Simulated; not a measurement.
# Pr6Mg6Pt6, a composed functional: a self-consistent calculation at fixed positions

Program: an electronic-structure code (development build), plane waves with its own PAW datasets. The cell is a crystal's, with a point defect. It was generated, and needn't be a real material.

## Input

Lengths are in Å, energies in eV and positions fractional. Keys for the starting density, mixing and convergence are left out.

```yaml
crystal:
  lattice:
    - [7.518702, -0.017616, -0.024616]
    - [-3.774607, 6.558549, -0.022553]
    - [-0.027004, -0.04416, 8.28142]
  atoms:
    - { symbol: Pr, position: [0.574958, 0.009606, 0.015341] }
    - { symbol: Pr, position: [0.603057, 0.008692, 0.511219] }
    - { symbol: Pr, position: [0.425494, 0.42056, 0.014412] }
    - { symbol: Pr, position: [0.405293, 0.404151, 0.494923] }
    - { symbol: Pr, position: [0.983252, 0.572092, 0.000951] }
    - { symbol: Pr, position: [0.998477, 0.590927, 0.492414] }
    - { symbol: Mg, position: [0.237209, 0.00801, 0.26439] }
    - { symbol: Pt, position: [0.234367, 0.993944, 0.755873] }
    - { symbol: Mg, position: [0.769904, 0.759515, 0.261935] }
    - { symbol: Mg, position: [0.753729, 0.743968, 0.743699] }
    - { symbol: Mg, position: [0.989453, 0.262011, 0.272951] }
    - { symbol: Mg, position: [0.011552, 0.249668, 0.749654] }
    - { symbol: Pt, position: [0.986064, 0.00132, 0.026026] }
    - { symbol: Pt, position: [0.992961, 0.99121, 0.508805] }
    - { symbol: Mg, position: [0.661523, 0.342602, 0.261423] }
    - { symbol: Pt, position: [0.651563, 0.329607, 0.747547] }
    - { symbol: Pt, position: [0.318339, 0.639917, 0.234404] }
    - { symbol: Pt, position: [0.343036, 0.655876, 0.755741] }
kpoints:
  mp_grid: { grid: [3, 3, 2], shift: [0.0, 0.0, 0.0] }
magnetization:
  spin_polarized: false
scf:
  occupations: { method: fermi_dirac, width: 0.0169 }
  lower_state_search: "off"
hamiltonian:
  pseudopotentials: { kind: paw }
  xc:
    exchange: { pbe: { weight: 1.0, kappa: 1.208, mu: 0.1076 } }
    correlation: { pbe: { weight: 1.0, beta: 0.037 } }
basis:
  ecutwfc: 420
```

## Result

- Free energy: -126670.4433 eV per cell, -7037.2469 eV per atom (its zero depends on the PAW datasets)
- Energy extrapolated to zero smearing: -126670.3828 eV per cell
- Valence electrons: 246
- k-points at the start of the run: 10
- Spin: not polarised

Electrons near each atom are the smooth valence density's integral over a sphere (radii in Å: Pr 1.40, Mg 1.40, Pt 1.40). The spheres may overlap, only waves up to 11 Å⁻¹ are summed, and the values aren't ionic charges.

| Atom | Electrons |
|---|---|
| Pr 1 | 10.39 |
| Pr 2 | 10.42 |
| Pr 3 | 10.46 |
| Pr 4 | 10.45 |
| Pr 5 | 10.42 |
| Pr 6 | 10.44 |
| Mg 7 | 9.10 |
| Pt 8 | 16.81 |
| Mg 9 | 9.17 |
| Mg 10 | 9.05 |
| Mg 11 | 9.15 |
| Mg 12 | 9.01 |
| Pt 13 | 16.93 |
| Pt 14 | 17.07 |
| Mg 15 | 9.32 |
| Pt 16 | 16.95 |
| Pt 17 | 16.98 |
| Pt 18 | 16.91 |

Long-wave Fourier components of the smooth valence density, as the integral over the cell of the density times exp(-iG·r), in electrons:

| h k l | d, Å | Re | Im |
|---|---|---|---|
| 0 0 1 | 8.281 | -1.61 | 10.9 |
| 0 1 0 | 6.549 | 9.59 | 3.01 |
| 1 -1 0 | 6.534 | 12.7 | -1.89 |
| 1 0 0 | 6.508 | 9.26 | -10.4 |
| 0 1 -1 | 5.164 | -5.87 | -3.02 |
| 1 0 -1 | 5.144 | -4.72 | 4.93 |
| 1 -1 -1 | 5.130 | -14.2 | 4.35 |
| 1 -1 1 | 5.129 | 9.04 | -1.01 |
| 0 1 1 | 5.111 | 1.58 | 6.04 |
| 1 0 1 | 5.090 | -2.29 | -9.33 |
| 0 0 2 | 4.141 | -28.1 | -4.57 |
| 1 -2 0 | 3.784 | 38.9 | -13.7 |
| 1 1 0 | 3.768 | 39.9 | -0.08 |
| 2 -1 0 | 3.759 | 35.7 | 2.56 |

This state isn't known to be the ground state. Spin polarisation was switched off, and a magnetic state may lie much lower.
